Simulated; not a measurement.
# Yb3SnO, r2SCAN: a self-consistent calculation at fixed positions

Program: an electronic-structure code (development build), plane waves with its own PAW datasets. The cell is a known structure type with other elements put in, at an estimated volume. It was generated, and needn't be a real material.

## Input

Lengths are in Å, energies in eV and positions fractional. Keys for the starting density, mixing and convergence are left out.

```yaml
crystal:
  lattice:
    - [4.73889, 0.0, 0.0]
    - [0.0, 4.73889, 0.0]
    - [0.0, 0.0, 4.73889]
  atoms:
    - { symbol: Yb, position: [0.5, 0.0, 0.0] }
    - { symbol: Yb, position: [0.0, 0.5, 0.0] }
    - { symbol: Yb, position: [0.0, 0.0, 0.5] }
    - { symbol: Sn, position: [0.5, 0.5, 0.5] }
    - { symbol: O, position: [0.0, 0.0, 0.0] }
kpoints:
  mp_grid: { grid: [4, 4, 4], shift: [0.0, 0.0, 0.0] }
magnetization:
  spin_polarized: false
scf:
  occupations: { method: fermi_dirac }
  lower_state_search: standard
hamiltonian:
  pseudopotentials: { kind: paw }
  xc: r2scan
basis:
  ecutwfc: 500
```

## Result

- Free energy: -48031.0439 eV per cell, -9606.2088 eV per atom (its zero depends on the PAW datasets)
- Energy extrapolated to zero smearing: -48030.9681 eV per cell
- Valence electrons: 92
- k-points at the start of the run: 10
- Spin: not polarised

Electrons near each atom are the smooth valence density's integral over a sphere (radii in Å: Yb 1.40, Sn 1.40, O 0.95). The spheres may overlap, only waves up to 11 Å⁻¹ are summed, and the values aren't ionic charges.

| Atom | Electrons |
|---|---|
| Yb 1 | 22.17 |
| Yb 2 | 22.17 |
| Yb 3 | 22.17 |
| Sn 4 | 12.39 |
| O 5 | 5.74 |

Long-wave Fourier components of the smooth valence density, as its integral over the cell times exp(-iG·r), in electrons:

| h k l | d, Å | Re | Im |
|---|---|---|---|
| 0 0 1 | 4.739 | 14.4 | 0.00 |
| 0 1 0 | 4.739 | 14.4 | 0.00 |
| 1 0 0 | 4.739 | 14.4 | 0.00 |
| 0 1 1 | 3.351 | -3.73 | 0.00 |
| 0 1 -1 | 3.351 | -3.73 | 0.00 |
| 1 0 1 | 3.351 | -3.73 | 0.00 |
| 1 0 -1 | 3.351 | -3.73 | 0.00 |
| 1 1 0 | 3.351 | -3.73 | 0.00 |
| 1 -1 0 | 3.351 | -3.73 | 0.00 |
| 1 1 1 | 2.736 | -49.9 | 0.00 |
| 1 1 -1 | 2.736 | -49.9 | 0.00 |
| 1 -1 1 | 2.736 | -49.9 | 0.00 |
| 1 -1 -1 | 2.736 | -49.9 | 0.00 |
| 0 0 2 | 2.369 | 52.2 | 0.00 |

This state isn't known to be the ground state.
